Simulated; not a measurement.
# LaSi2Pt2, a composed functional: a self-consistent calculation at fixed positions

Program: an electronic-structure code (development build), plane waves with its own PAW datasets. The cell is a known structure type with other elements put in, then strained and with its atoms displaced. It was generated, and needn't be a real material.

## Input

Lengths are in Å, energies in eV and positions fractional. Keys for the starting density, mixing and convergence are left out.

```yaml
crystal:
  lattice:
    - [0.020664, 4.215452, -0.188149]
    - [4.018247, 0.020664, 0.065839]
    - [1.942186, 2.338874, -4.960444]
  atoms:
    - { symbol: La, position: [0.975512, 0.98782, 0.041081] }
    - { symbol: Si, position: [0.380104, 0.392134, 0.208663] }
    - { symbol: Si, position: [0.604576, 0.602577, 0.791964] }
    - { symbol: Pt, position: [0.73626, 0.272404, 0.5269] }
    - { symbol: Pt, position: [0.250837, 0.780027, 0.503889] }
kpoints:
  mp_grid: { grid: [5, 5, 4], shift: [0.0, 0.0, 0.5] }
magnetization:
  spin_polarized: false
scf:
  occupations: { method: fermi_dirac }
  lower_state_search: "off"
hamiltonian:
  pseudopotentials: { kind: paw }
  xc: { exchange: r2scan, correlation: pbesol }
basis:
  ecutwfc: 500
```

## Result

- Free energy: -32661.7783 eV per cell, -6532.3557 eV per atom (its zero depends on the PAW datasets)
- Energy extrapolated to zero smearing: -32661.7375 eV per cell
- Valence electrons: 55
- k-points at the start of the run: 50
- Spin: not polarised

Electrons near each atom are the smooth valence density's integral over a sphere (radii in Å: La 1.40, Si 1.40, Pt 1.40). The spheres may overlap, only waves up to 11 Å⁻¹ are summed, and the values aren't ionic charges.

| Atom | Electrons |
|---|---|
| La 1 | 8.39 |
| Si 2 | 4.12 |
| Si 3 | 4.29 |
| Pt 4 | 17.34 |
| Pt 5 | 17.29 |

Long-wave Fourier components of the smooth valence density, as its integral over the cell times exp(-iG·r), in electrons:

| h k l | d, Å | Re | Im |
|---|---|---|---|
| 0 0 1 | 4.883 | -20.9 | 0.98 |
| 1 0 1 | 3.993 | 1.91 | -0.74 |
| 0 1 0 | 3.758 | 3.28 | 0.27 |
| 1 0 0 | 3.740 | 1.49 | 0.66 |
| 0 1 1 | 3.672 | 3.73 | -1.34 |
| 1 1 1 | 2.921 | -14.9 | 4.76 |
| 1 -1 0 | 2.886 | -14.9 | -3.99 |
| 1 0 2 | 2.693 | 5.40 | -1.45 |
| 1 -1 1 | 2.583 | 21.9 | 1.53 |
| 0 1 -1 | 2.571 | 1.33 | 1.09 |
| 1 1 2 | 2.551 | 20.6 | -6.52 |
| 0 1 2 | 2.489 | 0.67 | -0.37 |
| 1 0 -1 | 2.468 | 4.82 | 1.35 |
| 1 1 0 | 2.466 | 20.2 | -1.59 |

This state isn't known to be the ground state.
